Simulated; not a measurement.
# NiS, B3LYP: a self-consistent calculation at fixed positions

Program: an electronic-structure code (development build), plane waves with its own PAW datasets. The cell is a known structure type with other elements put in, at an estimated volume. It was generated, and needn't be a real material.

## Input

Lengths are in Å, energies in eV and positions fractional. Keys for the starting density, mixing and convergence are left out.

```yaml
crystal:
  lattice:
    - [3.206196, 0.0, 0.0]
    - [0.0, 3.206196, 0.0]
    - [0.0, 0.0, 3.206196]
  atoms:
    - { symbol: Ni, position: [0.5, 0.5, 0.5] }
    - { symbol: S, position: [0.0, 0.0, 0.0] }
kpoints:
  mp_grid: { grid: [4, 4, 4], shift: [0, 0, 0] }
magnetization:
  spin_polarized: false
scf:
  occupations: { method: fermi_dirac }
hamiltonian:
  pseudopotentials: { kind: paw }
  xc: b3lyp
basis:
  ecutwfc: 420
```

## Result

The hybrid ran on the mesh above. Its free energy and density were then corrected to a 6×6×6 mesh, by adding the change that a BLYP run showed between the two meshes.

- Free energy: -6751.1149 eV per cell, -3375.5574 eV per atom (its zero depends on the PAW datasets)
- Valence electrons: 24
- k-points at the start of the run: 10
- Spin: not polarised

Electrons near each atom are the smooth valence density's integral over a sphere (radii in Å: Ni 1.38, S 1.32). The spheres may overlap, only waves up to 11 Å⁻¹ are summed, and the values aren't ionic charges.

| Atom | Electrons |
|---|---|
| Ni 1 | 17.11 |
| S 2 | 5.04 |

Long-wave Fourier components of the smooth valence density, as the integral over the cell of the density times exp(-iG·r), in electrons:

| h k l | d, Å | Re | Im |
|---|---|---|---|
| 0 0 1 | 3.206 | -11.2 | 0.00 |
| 0 1 0 | 3.206 | -11.2 | 0.00 |
| 1 0 0 | 3.206 | -11.2 | 0.00 |
| 0 1 1 | 2.267 | 12.9 | 0.00 |
| 0 1 -1 | 2.267 | 12.9 | 0.00 |
| 1 0 1 | 2.267 | 12.9 | 0.00 |
| 1 0 -1 | 2.267 | 12.9 | 0.00 |
| 1 1 0 | 2.267 | 12.9 | 0.00 |
| 1 -1 0 | 2.267 | 12.9 | 0.00 |
| 1 1 1 | 1.851 | -9.42 | 0.00 |
| 1 1 -1 | 1.851 | -9.42 | 0.00 |
| 1 -1 1 | 1.851 | -9.42 | 0.00 |
| 1 -1 -1 | 1.851 | -9.42 | 0.00 |
| 0 0 2 | 1.603 | 8.71 | 0.00 |

This state isn't known to be the ground state. Spin polarisation was switched off, and a magnetic state may lie much lower.
